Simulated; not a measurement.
# La2Cu2Sn2, a composed functional: a self-consistent calculation at fixed positions

Program: an electronic-structure code (development build), plane waves with its own PAW datasets. The cell is a known structure type with other elements put in, then strained and with its atoms displaced. It was generated, and needn't be a real material.

## Input

Lengths are in Å, energies in eV and positions fractional. Keys for the starting density, mixing and convergence are left out.

```yaml
crystal:
  lattice:
    - [4.576654, 0.056378, 0.037505]
    - [-2.239503, 3.925696, 0.001422]
    - [0.071703, 0.044536, 9.015562]
  atoms:
    - { symbol: La, position: [0.952765, 0.996196, 0.994083] }
    - { symbol: La, position: [0.001054, 0.026775, 0.480273] }
    - { symbol: Cu, position: [0.365031, 0.635225, 0.254979] }
    - { symbol: Cu, position: [0.671681, 0.363331, 0.727041] }
    - { symbol: Sn, position: [0.315144, 0.636693, 0.758527] }
    - { symbol: Sn, position: [0.69282, 0.315288, 0.244019] }
kpoints:
  mp_grid: { grid: [5, 5, 2], shift: [0.5, 0.5, 0.0] }
magnetization:
  spin_polarized: false
scf:
  occupations: { method: fermi_dirac }
  lower_state_search: "off"
hamiltonian:
  pseudopotentials: { kind: paw }
  xc: { exchange: b88, correlation: pbe }
basis:
  ecutwfc: 420
```

## Result

- Free energy: -37908.3478 eV per cell, -6318.0580 eV per atom (its zero depends on the PAW datasets)
- Energy extrapolated to zero smearing: -37908.2944 eV per cell
- Valence electrons: 88
- k-points at the start of the run: 26
- Spin: not polarised

Electrons near each atom are the smooth valence density's integral over a sphere (radii in Å: La 1.40, Cu 1.40, Sn 1.40). The spheres may overlap, only waves up to 11 Å⁻¹ are summed, and the values aren't ionic charges.

| Atom | Electrons |
|---|---|
| La 1 | 8.14 |
| La 2 | 8.10 |
| Cu 3 | 18.48 |
| Cu 4 | 18.44 |
| Sn 5 | 12.40 |
| Sn 6 | 12.45 |

Long-wave Fourier components of the smooth valence density, as the integral over the cell of the density times exp(-iG·r), in electrons:

| h k l | d, Å | Re | Im |
|---|---|---|---|
| 0 0 1 | 9.014 | -1.96 | -1.01 |
| 0 0 2 | 4.507 | -41.2 | -1.22 |
| 1 0 0 | 4.003 | -14.4 | 4.06 |
| 0 1 0 | 3.953 | -20.3 | -2.58 |
| 1 -1 0 | 3.918 | -8.10 | 5.51 |
| 1 0 1 | 3.684 | -7.00 | 1.98 |
| 0 1 1 | 3.633 | 8.95 | -0.24 |
| 1 0 -1 | 3.633 | 8.79 | -2.35 |
| 0 1 -1 | 3.607 | -6.13 | 5.03 |
| 1 -1 1 | 3.605 | 15.3 | 1.08 |
| 1 -1 -1 | 3.582 | -14.7 | 3.74 |
| 1 0 2 | 3.021 | 35.8 | 2.00 |
| 0 0 3 | 3.005 | 5.53 | 0.31 |
| 0 1 2 | 2.986 | 29.9 | 3.46 |

This state isn't known to be the ground state.
